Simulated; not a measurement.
# LaSbTb2Bi2, a composed functional: a self-consistent calculation at fixed positions

Program: an electronic-structure code (development build), plane waves with its own PAW datasets. The cell is a stack of two films. It was generated, and needn't be a real material.

## Input

Lengths are in Å, energies in eV and positions fractional. Keys for the starting density, mixing and convergence are left out.

```yaml
crystal:
  lattice:
    - [4.437109, -0.016042, -0.02354]
    - [2.232447, -3.891524, -0.01685]
    - [-0.061746, 0.015389, 11.88598]
  atoms:
    - { symbol: La, position: [0.835486, 0.818365, 0.078178] }
    - { symbol: Sb, position: [0.490964, 0.523511, 0.234297] }
    - { symbol: Tb, position: [0.206373, 0.481101, 0.418841], spin: 6.0 }
    - { symbol: Tb, position: [0.548656, 0.805714, 0.732566], spin: -6.0 }
    - { symbol: Bi, position: [0.866437, 0.140037, 0.570418] }
    - { symbol: Bi, position: [0.216532, 0.49478, 0.893627] }
kpoints:
  mp_grid: { grid: [5, 5, 2], shift: [0.5, 0.0, 0.5] }
magnetization:
  spin_polarized: true
scf:
  occupations: { method: gaussian, width: 0.1285 }
hamiltonian:
  pseudopotentials: { kind: paw }
  xc: { exchange: r2scan, correlation: pbe }
basis:
  ecutwfc: 500
```

## Result

- Free energy: -57496.3014 eV per cell, -9582.7169 eV per atom (its zero depends on the PAW datasets)
- Energy extrapolated to zero smearing: -57496.3012 eV per cell
- Valence electrons: 94
- k-points at the start of the run: 25
- Spin: collinear
- Total spin moment of the cell: about 0.0 μB

Electrons near each atom are the smooth valence density's integral over a sphere (radii in Å: La 1.40, Sb 1.40, Tb 1.40, Bi 1.40). The spheres may overlap, only waves up to 11 Å⁻¹ are summed, and the values aren't ionic charges. The spin moments are the program's own, from other spheres that don't overlap.

| Atom | Electrons | Spin moment, μB |
|---|---|---|
| La 1 | 8.28 | 0.00 |
| Sb 2 | 13.40 | -0.02 |
| Tb 3 | 16.73 | 5.96 |
| Tb 4 | 16.59 | -6.01 |
| Bi 5 | 13.11 | -0.01 |
| Bi 6 | 13.16 | 0.01 |

Long-wave Fourier components of the smooth valence density, as its integral over the cell times exp(-iG·r), in electrons:

| h k l | d, Å | Re | Im |
|---|---|---|---|
| 0 0 1 | 11.886 | -9.19 | 5.07 |
| 0 0 2 | 5.943 | -4.68 | 3.50 |
| 0 0 3 | 3.962 | -5.62 | -2.52 |
| 0 1 0 | 3.883 | -20.9 | 9.80 |
| 1 1 0 | 3.865 | 1.79 | 14.9 |
| 1 0 0 | 3.841 | -8.28 | -7.08 |
| 0 1 -1 | 3.694 | 4.43 | -5.75 |
| 0 1 1 | 3.689 | -7.14 | 27.8 |
| 1 1 -1 | 3.686 | -18.8 | 13.9 |
| 1 1 1 | 3.664 | 4.75 | -9.70 |
| 1 0 -1 | 3.663 | 1.18 | 1.73 |
| 1 0 1 | 3.646 | -10.3 | -0.37 |
| 1 1 -2 | 3.255 | 16.2 | 30.6 |
| 0 1 -2 | 3.255 | -1.20 | 8.38 |

This state isn't known to be the ground state. An open f shell has many self-consistent states, and a run often ends in a higher one.
